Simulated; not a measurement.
# F6NaGa2Ru, PBE: a self-consistent calculation at fixed positions

Program: an electronic-structure code (development build), plane waves with its own PAW datasets. The cell is a known structure type with other elements put in, then strained and with its atoms displaced. It was generated, and needn't be a real material.

## Input

Lengths are in Å, energies in eV and positions fractional. Keys for the starting density, mixing and convergence are left out.

```yaml
crystal:
  lattice:
    - [0.095789, 4.066171, 4.205887]
    - [3.91017, 0.023498, 4.278177]
    - [3.900371, 4.128663, 0.033297]
  atoms:
    - { symbol: F, position: [0.798538, 0.239842, 0.198705] }
    - { symbol: F, position: [0.236294, 0.717259, 0.25902] }
    - { symbol: F, position: [0.230997, 0.758849, 0.715903] }
    - { symbol: F, position: [0.828817, 0.220948, 0.751994] }
    - { symbol: F, position: [0.26382, 0.239959, 0.705459] }
    - { symbol: F, position: [0.823737, 0.74424, 0.170382] }
    - { symbol: Na, position: [0.532497, 0.457175, 0.514472] }
    - { symbol: Ga, position: [0.262787, 0.227618, 0.229444] }
    - { symbol: Ga, position: [0.75169, 0.74638, 0.767219] }
    - { symbol: Ru, position: [0.969458, 0.952274, 0.048134] }
kpoints:
  mp_grid: { grid: [4, 4, 4], shift: [0.0, 0.0, 0.5] }
magnetization:
  spin_polarized: false
scf:
  occupations: { method: fermi_dirac, width: 0.0147 }
  lower_state_search: "off"
hamiltonian:
  pseudopotentials: { kind: paw }
  xc: pbe
total_charge: 2
basis:
  ecutwfc: 420
```

## Result

- Free energy: -19789.6295 eV per cell, -1978.9629 eV per atom (its zero depends on the PAW datasets)
- Energy extrapolated to zero smearing: -19789.6228 eV per cell
- Valence electrons: 91
- k-points at the start of the run: 32
- Spin: not polarised

Electrons near each atom are the smooth valence density's integral over a sphere (radii in Å: F 0.96, Na 1.40, Ga 1.40, Ru 1.40). The spheres may overlap, only waves up to 11 Å⁻¹ are summed, and the values aren't ionic charges.

| Atom | Electrons |
|---|---|
| F 1 | 6.74 |
| F 2 | 6.63 |
| F 3 | 6.63 |
| F 4 | 6.68 |
| F 5 | 6.58 |
| F 6 | 7.04 |
| Na 7 | 8.77 |
| Ga 8 | 11.30 |
| Ga 9 | 11.27 |
| Ru 10 | 16.99 |

Long-wave Fourier components of the smooth valence density, as its integral over the cell times exp(-iG·r), in electrons:

| h k l | d, Å | Re | Im |
|---|---|---|---|
| 1 1 1 | 4.736 | 4.85 | 2.03 |
| 0 1 0 | 4.693 | 6.43 | 1.49 |
| 0 0 1 | 4.681 | 8.21 | -1.90 |
| 1 0 0 | 4.584 | 12.1 | 1.91 |
| 1 1 0 | 4.224 | 9.37 | 6.84 |
| 1 0 1 | 4.085 | 10.6 | 3.63 |
| 0 1 1 | 3.856 | 9.79 | 3.18 |
| 0 1 -1 | 2.951 | 21.4 | 7.17 |
| 2 1 1 | 2.922 | 23.7 | 6.18 |
| 1 2 1 | 2.886 | 20.9 | 5.44 |
| 1 1 2 | 2.835 | 21.4 | 0.98 |
| 1 0 -1 | 2.811 | 23.8 | 10.6 |
| 1 -1 0 | 2.774 | 21.9 | -4.45 |
| 1 2 0 | 2.537 | -7.47 | 3.60 |

This state isn't known to be the ground state.
